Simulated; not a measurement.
# B2Os3Lu, a composed functional: a self-consistent calculation at fixed positions

Program: an electronic-structure code (development build), plane waves with its own PAW datasets. The cell is strained, with displaced atoms. It was generated, and needn't be a real material.

## Input

Lengths are in Å, energies in eV and positions fractional. Keys for the starting density, mixing and convergence are left out.

```yaml
crystal:
  lattice:
    - [5.318104, 0.00441, -0.003948]
    - [-2.655233, 4.588569, -0.005507]
    - [-0.002218, -0.004852, 2.97422]
  atoms:
    - { symbol: B, position: [0.330105, 0.656496, 0.035533] }
    - { symbol: B, position: [0.657734, 0.337741, 0.017679] }
    - { symbol: Os, position: [0.494098, 0.003174, 0.539181], spin: 2.0 }
    - { symbol: Os, position: [0.534277, 0.520364, 0.425085], spin: 2.0 }
    - { symbol: Os, position: [0.030985, 0.549184, 0.475373], spin: 2.0 }
    - { symbol: Lu, position: [0.977625, 0.997481, 0.99385] }
kpoints:
  mp_grid: { grid: [2, 2, 4], shift: [0, 0, 0] }
magnetization:
  spin_polarized: true
scf:
  occupations: { method: fermi_dirac }
hamiltonian:
  pseudopotentials: { kind: paw }
  xc:
    exchange: hjs_pbesol
    correlation: pbesol
    exx: { coeff: 0.181, omega: 0.219 }
basis:
  ecutwfc: 420
```

## Result

The hybrid ran on the mesh above. Its free energy and density were then corrected to a 4×4×6 mesh, by adding the change that a PBEsol run showed between the two meshes.

- Free energy: -48771.9768 eV per cell, -8128.6628 eV per atom (its zero depends on the PAW datasets)
- Valence electrons: 79
- k-points at the start of the run: 12
- Spin: collinear, with every site's spin moment under 0.01 μB

Electrons near each atom are the smooth valence density's integral over a sphere (radii in Å: B 1.15, Os 1.40, Lu 1.40). The spheres may overlap, only waves up to 11 Å⁻¹ are summed, and the values aren't ionic charges.

| Atom | Electrons |
|---|---|
| B 1 | 3.88 |
| B 2 | 3.76 |
| Os 3 | 15.55 |
| Os 4 | 15.77 |
| Os 5 | 15.64 |
| Lu 6 | 23.15 |

Long-wave Fourier components of the smooth valence density, as its integral over the cell times exp(-iG·r), in electrons:

| h k l | d, Å | Re | Im |
|---|---|---|---|
| 1 0 0 | 4.605 | 6.05 | 2.65 |
| 1 -1 0 | 4.599 | 6.43 | -0.65 |
| 0 1 0 | 4.591 | 6.79 | 5.43 |
| 0 0 1 | 2.974 | -5.79 | -3.20 |
| 2 -1 0 | 2.659 | 9.87 | 8.19 |
| 1 1 0 | 2.655 | 10.4 | 3.75 |
| 1 -2 0 | 2.651 | 9.29 | 4.04 |
| 1 0 -1 | 2.502 | 20.0 | 1.22 |
| 0 1 -1 | 2.500 | 19.5 | -9.75 |
| 1 -1 1 | 2.498 | 21.7 | 0.41 |
| 1 -1 -1 | 2.497 | 22.3 | 6.92 |
| 1 0 1 | 2.495 | 20.7 | 3.52 |
| 0 1 1 | 2.492 | 21.3 | 4.32 |
| 2 0 0 | 2.303 | 31.2 | -0.87 |

This state isn't known to be the ground state.
